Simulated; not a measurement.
# NPr, PBE0: a self-consistent calculation at fixed positions

Program: an electronic-structure code (development build), plane waves with its own PAW datasets. The cell matches entry 1537954 of the Crystallography Open Database, at 1.111 times its volume per atom.

## Input

Lengths are in Å, energies in eV and positions fractional. Keys for the starting density, mixing and convergence are left out.

```yaml
crystal:
  lattice:
    - [0.0, 2.658786, 2.658786]
    - [2.658786, 0.0, 2.658786]
    - [2.658786, 2.658786, 0.0]
  atoms:
    - { symbol: "N", position: [0.0, 0.0, 0.0], spin: 0.0 }
    - { symbol: Pr, position: [0.5, 0.5, 0.5], spin: 2.0 }
kpoints:
  mp_grid: { grid: [6, 6, 6], shift: [0, 0, 0] }
magnetization:
  spin_polarized: true
scf:
  occupations: { method: fermi_dirac }
hamiltonian:
  pseudopotentials: { kind: paw }
  xc: pbe0
basis:
  ecutwfc: 420
```

## Result

- Free energy: -7323.1298 eV per cell, -3661.5649 eV per atom (its zero depends on the PAW datasets)
- Energy extrapolated to zero smearing: -7323.1297 eV per cell
- Valence electrons: 18
- k-points at the start of the run: 16
- Spin: collinear
- Total spin moment of the cell: about 2.0 μB

Electrons near each atom are the smooth valence density's integral over a sphere (radii in Å: N 1.02, Pr 1.40). The spheres may overlap, only waves up to 11 Å⁻¹ are summed, and the values aren't ionic charges. The spin moments are the program's own, from other spheres that don't overlap.

| Atom | Electrons | Spin moment, μB |
|---|---|---|
| N 1 | 4.72 | -0.07 |
| Pr 2 | 10.32 | 1.96 |

Long-wave Fourier components of the smooth valence density, as its integral over the cell times exp(-iG·r), in electrons:

| h k l | d, Å | Re | Im |
|---|---|---|---|
| 0 0 1 | 3.070 | -2.16 | 0.00 |
| 0 1 0 | 3.070 | -2.19 | 0.00 |
| 1 0 0 | 3.070 | -2.16 | 0.00 |
| 1 1 1 | 3.070 | -2.16 | 0.00 |
| 0 1 1 | 2.659 | 7.81 | 0.00 |
| 1 0 1 | 2.659 | 7.81 | 0.00 |
| 1 1 0 | 2.659 | 7.81 | 0.00 |
| 0 1 -1 | 1.880 | 3.70 | 0.00 |
| 1 0 -1 | 1.880 | 3.68 | 0.00 |
| 1 1 2 | 1.880 | 3.68 | 0.00 |
| 1 2 1 | 1.880 | 3.70 | 0.00 |
| 1 -1 0 | 1.880 | 3.70 | 0.00 |
| 2 1 1 | 1.880 | 3.68 | 0.00 |
| 0 1 2 | 1.603 | 0.18 | 0.00 |

A later search on this cell and these settings reached a lower state, so the state above isn't the ground state. A hybrid can settle in a wrong state on a partly filled d or f shell, so these values are doubtful.
